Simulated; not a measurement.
# Ga4Th4, a composed functional: a self-consistent calculation at fixed positions

Program: an electronic-structure code (development build), plane waves with its own PAW datasets. The cell is a known structure type with other elements put in, then strained and with its atoms displaced. It was generated, and needn't be a real material.

## Input

Lengths are in Å, energies in eV and positions fractional. Keys for the starting density, mixing and convergence are left out.

```yaml
crystal:
  lattice:
    - [0.023495, 4.340607, 0.004486]
    - [4.361811, 0.023495, 0.008556]
    - [2.169897, 2.170118, -11.578766]
  atoms:
    - { symbol: Ga, position: [0.334636, 0.33982, 0.321542] }
    - { symbol: Ga, position: [0.08123, 0.585949, 0.830467] }
    - { symbol: Ga, position: [0.406503, 0.915038, 0.17016] }
    - { symbol: Ga, position: [0.67043, 0.673147, 0.670381] }
    - { symbol: Th, position: [0.174522, 0.190424, 0.608591] }
    - { symbol: Th, position: [0.966742, 0.456609, 0.100225] }
    - { symbol: Th, position: [0.519648, 0.058133, 0.900061] }
    - { symbol: Th, position: [0.821306, 0.814665, 0.395216] }
kpoints:
  mp_grid: { grid: [3, 3, 1], shift: [0, 0, 0] }
magnetization:
  spin_polarized: false
scf:
  occupations: { method: fermi_dirac }
hamiltonian:
  pseudopotentials: { kind: paw }
  xc:
    exchange: pbe
    correlation: pbe
    exx: { coeff: 0.389, omega: 0.246 }
basis:
  ecutwfc: 420
```

## Result

The hybrid ran on the mesh above. Its free energy and density were then corrected to a 4×4×2 mesh, by adding the change that a PBE run showed between the two meshes.

- Free energy: -68089.3331 eV per cell, -8511.1666 eV per atom (its zero depends on the PAW datasets)
- Valence electrons: 100
- k-points at the start of the run: 5
- Spin: not polarised

Electrons near each atom are the smooth valence density's integral over a sphere (radii in Å: Ga 1.40, Th 1.40). The spheres may overlap, only waves up to 11 Å⁻¹ are summed, and the values aren't ionic charges.

| Atom | Electrons |
|---|---|
| Ga 1 | 12.04 |
| Ga 2 | 12.08 |
| Ga 3 | 12.08 |
| Ga 4 | 12.05 |
| Th 5 | 8.37 |
| Th 6 | 8.39 |
| Th 7 | 8.39 |
| Th 8 | 8.37 |

Long-wave Fourier components of the smooth valence density, as its integral over the cell times exp(-iG·r), in electrons:

| h k l | d, Å | Re | Im |
|---|---|---|---|
| 0 0 1 | 11.585 | 1.20 | -0.12 |
| 0 0 2 | 5.793 | -16.8 | -0.76 |
| 0 1 0 | 4.289 | -5.90 | 7.22 |
| 0 1 1 | 4.283 | -7.87 | -6.76 |
| 1 0 0 | 4.268 | -4.43 | -8.77 |
| 1 0 1 | 4.265 | -9.17 | 4.67 |
| 0 0 3 | 3.862 | 1.12 | 1.53 |
| 0 1 -1 | 3.804 | 10.3 | 10.1 |
| 0 1 2 | 3.792 | 11.6 | -10.9 |
| 1 0 -1 | 3.787 | 10.9 | -13.6 |
| 1 0 2 | 3.781 | 11.5 | 11.4 |
| 0 1 -2 | 3.182 | -0.14 | 1.22 |
| 1 0 -2 | 3.171 | -0.10 | 0.49 |
| 0 1 3 | 3.170 | 1.44 | -1.26 |

This state isn't known to be the ground state.
